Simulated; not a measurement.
# Cl4Se3Nb2, r2SCAN: a self-consistent calculation at fixed positions

Program: an electronic-structure code (development build), plane waves with its own PAW datasets. The cell is a crystal's, with a point defect. It was generated, and needn't be a real material.

## Input

Lengths are in Å, energies in eV and positions fractional. Keys for the starting density, mixing and convergence are left out.

```yaml
crystal:
  lattice:
    - [6.456167, -0.066448, -0.071586]
    - [-3.283523, 5.913936, -0.014917]
    - [-2.779899, 1.808397, 6.661461]
  atoms:
    - { symbol: Cl, position: [0.631613, 0.39618, 0.20809] }
    - { symbol: Cl, position: [0.444823, 0.615471, 0.831304] }
    - { symbol: Se, position: [0.976052, 0.110664, 0.687123] }
    - { symbol: Cl, position: [0.174584, 0.488902, 0.212201] }
    - { symbol: Cl, position: [0.80824, 0.502189, 0.759968] }
    - { symbol: Se, position: [0.256887, 0.013581, 0.897482] }
    - { symbol: Se, position: [0.772124, 0.003445, 0.168431] }
    - { symbol: Nb, position: [0.166438, 0.26059, 0.998852] }
    - { symbol: Nb, position: [0.928185, 0.754128, 0.050762] }
kpoints:
  mp_grid: { grid: [4, 3, 3], shift: [0.0, 0.5, 0.5] }
magnetization:
  spin_polarized: false
scf:
  occupations: { method: fermi_dirac }
  lower_state_search: "off"
hamiltonian:
  pseudopotentials: { kind: paw }
  xc: r2scan
basis:
  ecutwfc: 500
```

## Result

- Free energy: -29901.7958 eV per cell, -3322.4218 eV per atom (its zero depends on the PAW datasets)
- Energy extrapolated to zero smearing: -29901.7682 eV per cell
- Valence electrons: 102
- k-points at the start of the run: 19
- Spin: not polarised

Electrons near each atom are the smooth valence density's integral over a sphere (radii in Å: Cl 1.28, Se 1.40, Nb 1.40). The spheres may overlap, only waves up to 11 Å⁻¹ are summed, and the values aren't ionic charges.

| Atom | Electrons |
|---|---|
| Cl 1 | 6.31 |
| Cl 2 | 6.30 |
| Se 3 | 15.31 |
| Cl 4 | 6.25 |
| Cl 5 | 6.14 |
| Se 6 | 15.64 |
| Se 7 | 14.85 |
| Nb 8 | 11.29 |
| Nb 9 | 11.20 |

Long-wave Fourier components of the smooth valence density, as its integral over the cell times exp(-iG·r), in electrons:

| h k l | d, Å | Re | Im |
|---|---|---|---|
| 0 0 1 | 6.646 | 41.0 | 5.76 |
| 0 1 0 | 5.692 | 18.1 | -10.5 |
| 1 0 0 | 5.448 | 24.9 | 0.31 |
| 1 -1 -1 | 5.377 | 2.67 | -17.3 |
| 1 -1 0 | 5.098 | 23.3 | 6.18 |
| 0 1 1 | 4.984 | 13.4 | 8.69 |
| 1 0 -1 | 4.819 | -9.34 | -16.3 |
| 0 1 -1 | 3.870 | 3.57 | -3.38 |
| 1 0 1 | 3.790 | 19.0 | -2.89 |
| 1 -1 -2 | 3.628 | -15.9 | -8.82 |
| 1 -1 1 | 3.377 | 15.9 | -1.23 |
| 1 -2 -1 | 3.374 | -11.7 | -8.08 |
| 0 0 2 | 3.323 | -10.3 | -11.1 |
| 1 1 0 | 3.322 | 5.01 | -5.11 |

This state isn't known to be the ground state.
